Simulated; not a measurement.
# Zr2Mo4, PBE: a self-consistent calculation at fixed positions

Program: an electronic-structure code (development build), plane waves with its own PAW datasets. The cell is a known structure type with other elements put in, at an estimated volume. It was generated, and needn't be a real material.

## Input

Lengths are in Å, energies in eV and positions fractional. Keys for the starting density, mixing and convergence are left out.

```yaml
crystal:
  lattice:
    - [0.0, 3.824308, 3.824308]
    - [3.824308, 0.0, 3.824308]
    - [3.824308, 3.824308, 0.0]
  atoms:
    - { symbol: Zr, position: [0.0, 0.0, 0.0] }
    - { symbol: Zr, position: [0.25, 0.25, 0.25] }
    - { symbol: Mo, position: [0.625, 0.625, 0.625] }
    - { symbol: Mo, position: [0.125, 0.625, 0.625] }
    - { symbol: Mo, position: [0.625, 0.625, 0.125] }
    - { symbol: Mo, position: [0.625, 0.125, 0.625] }
kpoints:
  mp_grid: { grid: [4, 4, 4], shift: [0.0, 0.0, 0.0] }
magnetization:
  spin_polarized: false
scf:
  occupations: { method: gaussian, width: 0.2433 }
  lower_state_search: "off"
hamiltonian:
  pseudopotentials: { kind: paw }
  xc: pbe
basis:
  ecutwfc: 420
```

## Result

- Free energy: -28192.6909 eV per cell, -4698.7818 eV per atom (its zero depends on the PAW datasets)
- Energy extrapolated to zero smearing: -28192.6604 eV per cell
- Valence electrons: 80
- k-points at the start of the run: 8
- Spin: not polarised

Electrons near each atom are the smooth valence density's integral over a sphere (radii in Å: Zr 1.40, Mo 1.40). The spheres may overlap, only waves up to 11 Å⁻¹ are summed, and the values aren't ionic charges.

| Atom | Electrons |
|---|---|
| Zr 1 | 9.95 |
| Zr 2 | 9.95 |
| Mo 3 | 12.80 |
| Mo 4 | 12.80 |
| Mo 5 | 12.80 |
| Mo 6 | 12.80 |

Long-wave Fourier components of the smooth valence density, as its integral over the cell times exp(-iG·r), in electrons:

| h k l | d, Å | Re | Im |
|---|---|---|---|
| 1 1 1 | 4.416 | -6.40 | -6.40 |
| 0 0 1 | 4.416 | -6.40 | 6.40 |
| 0 1 0 | 4.416 | -6.40 | 6.40 |
| 1 0 0 | 4.416 | -6.40 | 6.40 |
| 1 1 2 | 2.704 | 10.3 | 0.00 |
| 1 2 1 | 2.704 | 10.3 | 0.00 |
| 1 -1 0 | 2.704 | 10.3 | 0.00 |
| 2 1 1 | 2.704 | 10.3 | 0.00 |
| 0 1 -1 | 2.704 | 10.3 | 0.00 |
| 1 0 -1 | 2.704 | 10.3 | 0.00 |
| 0 1 2 | 2.306 | 11.8 | 11.8 |
| 0 2 1 | 2.306 | 11.8 | 11.8 |
| 1 0 2 | 2.306 | 11.8 | 11.8 |
| 1 2 0 | 2.306 | 11.8 | 11.8 |

This state isn't known to be the ground state.
